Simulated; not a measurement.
# Se8Ru4La4, a composed functional: a self-consistent calculation at fixed positions

Program: an electronic-structure code (development build), plane waves with its own PAW datasets. The cell is a known structure type with other elements put in, at an estimated volume. It was generated, and needn't be a real material.

## Input

Lengths are in Å, energies in eV and positions fractional. Keys for the starting density, mixing and convergence are left out.

```yaml
crystal:
  lattice:
    - [4.346618, 0.0, 5.329696]
    - [0.0, 7.580204, 0.0]
    - [-4.810682, 0.0, 5.329696]
  atoms:
    - { symbol: Se, position: [0.5877, 0.228, 0.9981] }
    - { symbol: Se, position: [0.4123, 0.728, 0.5019] }
    - { symbol: Se, position: [0.4123, 0.772, 0.0019] }
    - { symbol: Se, position: [0.5877, 0.272, 0.4981] }
    - { symbol: Se, position: [0.0858, 0.3822, 0.2204] }
    - { symbol: Se, position: [0.9142, 0.8822, 0.2796] }
    - { symbol: Se, position: [0.9142, 0.6178, 0.7796] }
    - { symbol: Se, position: [0.0858, 0.1178, 0.7204] }
    - { symbol: Ru, position: [0.91, 0.1523, 0.0695] }
    - { symbol: Ru, position: [0.09, 0.6523, 0.4305] }
    - { symbol: Ru, position: [0.09, 0.8477, 0.9305] }
    - { symbol: Ru, position: [0.91, 0.3477, 0.5695] }
    - { symbol: La, position: [0.307, 0.0546, 0.3024] }
    - { symbol: La, position: [0.693, 0.5546, 0.1976] }
    - { symbol: La, position: [0.693, 0.9454, 0.6976] }
    - { symbol: La, position: [0.307, 0.4454, 0.8024] }
kpoints:
  mp_grid: { grid: [3, 3, 3], shift: [0.5, 0.0, 0.0] }
magnetization:
  spin_polarized: false
scf:
  occupations: { method: fermi_dirac, width: 0.057 }
  lower_state_search: "off"
hamiltonian:
  pseudopotentials: { kind: paw }
  xc: { exchange: r2scan, correlation: pbe }
total_charge: 2
basis:
  ecutwfc: 500
```

## Result

- Free energy: -92481.0681 eV per cell, -5780.0668 eV per atom (its zero depends on the PAW datasets)
- Energy extrapolated to zero smearing: -92480.9994 eV per cell
- Valence electrons: 234
- k-points at the start of the run: 10
- Spin: not polarised

Electrons near each atom are the smooth valence density's integral over a sphere (radii in Å: Se 1.40, Ru 1.40, La 1.40). The spheres may overlap, only waves up to 11 Å⁻¹ are summed, and the values aren't ionic charges.

| Atom | Electrons |
|---|---|
| Se 1 | 15.24 |
| Se 2 | 15.24 |
| Se 3 | 15.24 |
| Se 4 | 15.24 |
| Se 5 | 15.21 |
| Se 6 | 15.21 |
| Se 7 | 15.21 |
| Se 8 | 15.21 |
| Ru 9 | 15.04 |
| Ru 10 | 15.04 |
| Ru 11 | 15.04 |
| Ru 12 | 15.04 |
| La 13 | 8.13 |
| La 14 | 8.13 |
| La 15 | 8.13 |
| La 16 | 8.13 |

Long-wave Fourier components of the smooth valence density, as its integral over the cell times exp(-iG·r), in electrons:

| h k l | d, Å | Re | Im |
|---|---|---|---|
| 1 0 0 | 6.798 | 36.5 | 0.00 |
| 0 1 1 | 5.181 | 18.9 | 0.00 |
| 0 1 -1 | 5.181 | 18.9 | 0.00 |
| 1 1 0 | 5.061 | 23.6 | 0.00 |
| 1 -1 0 | 5.061 | -23.6 | 0.00 |
| 1 1 1 | 4.360 | 16.7 | 0.00 |
| 1 -1 1 | 4.360 | 16.7 | 0.00 |
| 1 1 -1 | 3.917 | 5.69 | 0.00 |
| 1 -1 -1 | 3.917 | 5.69 | 0.00 |
| 0 2 0 | 3.790 | -41.9 | 0.00 |
| 0 0 2 | 3.548 | 15.7 | 0.00 |
| 2 0 0 | 3.399 | 47.4 | 0.00 |
| 1 0 2 | 3.362 | -30.1 | 0.00 |
| 0 2 1 | 3.343 | 17.7 | 0.00 |

This state isn't known to be the ground state.
